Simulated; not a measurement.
# YRh3B, PBE: a self-consistent calculation at fixed positions

Program: an electronic-structure code (development build), plane waves with its own PAW datasets. The cell matches entry 1511319 of the Crystallography Open Database, at 0.991 times its volume per atom.

## Input

Lengths are in Å, energies in eV and positions fractional. Keys for the starting density, mixing and convergence are left out.

```yaml
crystal:
  lattice:
    - [4.152114, 0.0, 0.0]
    - [0.0, 4.152114, 0.0]
    - [0.0, 0.0, 4.152114]
  atoms:
    - { symbol: "Y", position: [0.0, 0.0, 0.0] }
    - { symbol: Rh, position: [0.0, 0.5, 0.5] }
    - { symbol: Rh, position: [0.5, 0.0, 0.5] }
    - { symbol: Rh, position: [0.5, 0.5, 0.0] }
    - { symbol: B, position: [0.5, 0.5, 0.5] }
kpoints:
  mp_grid: { grid: [4, 4, 4], shift: [0.0, 0.0, 0.0] }
magnetization:
  spin_polarized: false
scf:
  occupations: { method: fermi_dirac }
  lower_state_search: "off"
hamiltonian:
  pseudopotentials: { kind: paw }
  xc: pbe
basis:
  ecutwfc: 420
```

## Result

- Free energy: -23217.1788 eV per cell, -4643.4358 eV per atom (its zero depends on the PAW datasets)
- Energy extrapolated to zero smearing: -23217.1411 eV per cell
- Valence electrons: 65
- k-points at the start of the run: 10
- Spin: not polarised

Electrons near each atom are the smooth valence density's integral over a sphere (radii in Å: Y 1.40, Rh 1.40, B 1.15). The spheres may overlap, only waves up to 11 Å⁻¹ are summed, and the values aren't ionic charges.

| Atom | Electrons |
|---|---|
| Y 1 | 9.04 |
| Rh 2 | 16.53 |
| Rh 3 | 16.53 |
| Rh 4 | 16.53 |
| B 5 | 3.51 |

Long-wave Fourier components of the smooth valence density, as its integral over the cell times exp(-iG·r), in electrons:

| h k l | d, Å | Re | Im |
|---|---|---|---|
| 0 0 1 | 4.152 | -8.01 | 0.00 |
| 0 1 0 | 4.152 | -8.01 | 0.00 |
| 1 0 0 | 4.152 | -8.01 | 0.00 |
| 0 1 1 | 2.936 | -4.11 | 0.00 |
| 0 1 -1 | 2.936 | -4.11 | 0.00 |
| 1 0 1 | 2.936 | -4.11 | 0.00 |
| 1 0 -1 | 2.936 | -4.11 | 0.00 |
| 1 1 0 | 2.936 | -4.11 | 0.00 |
| 1 -1 0 | 2.936 | -4.11 | 0.00 |
| 1 1 1 | 2.397 | 28.5 | 0.00 |
| 1 1 -1 | 2.397 | 28.5 | 0.00 |
| 1 -1 1 | 2.397 | 28.5 | 0.00 |
| 1 -1 -1 | 2.397 | 28.5 | 0.00 |
| 0 0 2 | 2.076 | 24.7 | 0.00 |

This state isn't known to be the ground state.
